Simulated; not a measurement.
# F6NbHf, r2SCAN with spin-orbit coupling: a self-consistent calculation at fixed positions

Program: an electronic-structure code (development build), plane waves with its own PAW datasets. The cell is a known structure type with other elements put in, at an estimated volume. It was generated, and needn't be a real material.

## Input

Lengths are in Å, energies in eV and positions fractional. Keys for the starting density, mixing and convergence are left out.

```yaml
crystal:
  lattice:
    - [0.0, 4.006386, 4.006386]
    - [4.006386, 0.0, 4.006386]
    - [4.006386, 4.006386, 0.0]
  atoms:
    - { symbol: F, position: [0.24491, 0.24491, 0.75509] }
    - { symbol: F, position: [0.75509, 0.75509, 0.24491] }
    - { symbol: F, position: [0.75509, 0.24491, 0.24491] }
    - { symbol: F, position: [0.24491, 0.75509, 0.75509] }
    - { symbol: F, position: [0.24491, 0.75509, 0.24491] }
    - { symbol: F, position: [0.75509, 0.24491, 0.75509] }
    - { symbol: Nb, position: [0.5, 0.5, 0.5], spin: 1, spin_axis: [0.70711, 0.70711, 0.0] }
    - { symbol: Hf, position: [0.0, 0.0, 0.0] }
kpoints:
  mp_grid: { grid: [4, 4, 4], shift: [0.0, 0.0, 0.0] }
magnetization:
  noncollinear: true
  spin_orbit: true
scf:
  occupations: { method: cold, width: 0.0518 }
hamiltonian:
  pseudopotentials: { kind: paw_fr }
  xc: r2scan
basis:
  ecutwfc: 500
```

## Result

- Free energy: -25132.7778 eV per cell, -3141.5972 eV per atom (its zero depends on the PAW datasets)
- Energy extrapolated to zero smearing: -25132.7778 eV per cell
- Valence electrons: 81
- k-points at the start of the run: 18
- Spin: spinor wavefunctions
- Total spin moment of the cell: about (2.1, 2.1, 0.0) μB

Electrons near each atom are the smooth valence density's integral over a sphere (radii in Å: F 0.96, Nb 1.40, Hf 1.40). The spheres may overlap, only waves up to 11 Å⁻¹ are summed, and the values aren't ionic charges. The spin moments are the program's own, under a smooth weight round each atom that overlaps its neighbours', so an atom can show some of a neighbour's spin and they needn't add up to the total.

| Atom | Electrons | Spin moment (x, y, z), μB |
|---|---|---|
| F 1 | 6.84 | 0.12, 0.12, 0.00 |
| F 2 | 6.84 | 0.12, 0.12, 0.00 |
| F 3 | 6.84 | 0.12, 0.12, 0.00 |
| F 4 | 6.84 | 0.12, 0.12, 0.00 |
| F 5 | 6.84 | 0.12, 0.12, 0.00 |
| F 6 | 6.84 | 0.12, 0.12, 0.00 |
| Nb 7 | 11.88 | 1.23, 1.23, 0.00 |
| Hf 8 | 24.83 | 0.11, 0.11, 0.00 |

Long-wave Fourier components of the smooth valence density, as its integral over the cell times exp(-iG·r), in electrons:

| h k l | d, Å | Re | Im |
|---|---|---|---|
| 0 0 1 | 4.626 | 12.9 | 0.00 |
| 0 1 0 | 4.626 | 12.9 | 0.00 |
| 1 0 0 | 4.626 | 12.9 | 0.00 |
| 1 1 1 | 4.626 | 12.9 | 0.00 |
| 0 1 1 | 4.006 | 41.2 | 0.00 |
| 1 0 1 | 4.006 | 41.2 | 0.00 |
| 1 1 0 | 4.006 | 41.2 | 0.00 |
| 0 1 -1 | 2.833 | 12.6 | 0.00 |
| 1 0 -1 | 2.833 | 12.6 | 0.00 |
| 1 1 2 | 2.833 | 12.6 | 0.00 |
| 1 2 1 | 2.833 | 12.6 | 0.00 |
| 1 -1 0 | 2.833 | 12.6 | 0.00 |
| 2 1 1 | 2.833 | 12.6 | 0.00 |
| 1 1 -1 | 2.416 | 9.20 | 0.00 |

This state isn't known to be the ground state.
